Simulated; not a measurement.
# TaP6K2, a composed functional: a self-consistent calculation at fixed positions

Program: an electronic-structure code (development build), plane waves with its own PAW datasets. The cell is a known structure type with other elements put in, at an estimated volume. It was generated, and needn't be a real material.

## Input

Lengths are in Å, energies in eV and positions fractional. Keys for the starting density, mixing and convergence are left out.

```yaml
crystal:
  lattice:
    - [0.0, 4.565208, 4.565208]
    - [4.565208, 0.0, 4.565208]
    - [4.565208, 4.565208, 0.0]
  atoms:
    - { symbol: Ta, position: [0.0, 0.0, 0.0] }
    - { symbol: P, position: [0.7601, 0.2399, 0.7601] }
    - { symbol: P, position: [0.7601, 0.2399, 0.2399] }
    - { symbol: P, position: [0.2399, 0.7601, 0.2399] }
    - { symbol: P, position: [0.2399, 0.7601, 0.7601] }
    - { symbol: P, position: [0.7601, 0.7601, 0.2399] }
    - { symbol: P, position: [0.2399, 0.2399, 0.7601] }
    - { symbol: K, position: [0.75, 0.75, 0.75] }
    - { symbol: K, position: [0.25, 0.25, 0.25] }
kpoints:
  mp_grid: { grid: [2, 2, 2], shift: [0, 0, 0] }
magnetization:
  spin_polarized: false
scf:
  occupations: { method: fermi_dirac }
hamiltonian:
  pseudopotentials: { kind: paw }
  xc: { preset: r2scan0, exx: 0.298 }
basis:
  ecutwfc: 500
```

## Result

The hybrid ran on the mesh above. Its free energy and density were then corrected to a 4×4×4 mesh, by adding the change that an r2SCAN run showed between the two meshes.

- Free energy: -17569.6485 eV per cell, -1952.1832 eV per atom (its zero depends on the PAW datasets)
- Valence electrons: 61
- k-points at the start of the run: 3
- Spin: not polarised

Electrons near each atom are the smooth valence density's integral over a sphere (radii in Å: Ta 1.40, P 1.39, K 1.40). The spheres may overlap, only waves up to 11 Å⁻¹ are summed, and the values aren't ionic charges.

| Atom | Electrons |
|---|---|
| Ta 1 | 12.73 |
| P 2 | 4.43 |
| P 3 | 4.43 |
| P 4 | 4.43 |
| P 5 | 4.43 |
| P 6 | 4.43 |
| P 7 | 4.43 |
| K 8 | 7.92 |
| K 9 | 7.92 |

Long-wave Fourier components of the smooth valence density, as its integral over the cell times exp(-iG·r), in electrons:

| h k l | d, Å | Re | Im |
|---|---|---|---|
| 0 0 1 | 5.271 | 11.6 | 0.00 |
| 0 1 0 | 5.271 | 11.6 | 0.00 |
| 1 0 0 | 5.271 | 11.6 | 0.00 |
| 1 1 1 | 5.271 | 11.6 | 0.00 |
| 0 1 1 | 4.565 | 2.56 | 0.00 |
| 1 0 1 | 4.565 | 2.56 | 0.00 |
| 1 1 0 | 4.565 | 2.56 | 0.00 |
| 0 1 -1 | 3.228 | 14.1 | 0.00 |
| 1 0 -1 | 3.228 | 14.1 | 0.00 |
| 1 1 2 | 3.228 | 14.1 | 0.00 |
| 1 -1 0 | 3.228 | 14.1 | 0.00 |
| 1 2 1 | 3.228 | 14.1 | 0.00 |
| 2 1 1 | 3.228 | 14.1 | 0.00 |
| 0 1 2 | 2.753 | 5.72 | 0.00 |

This state isn't known to be the ground state.
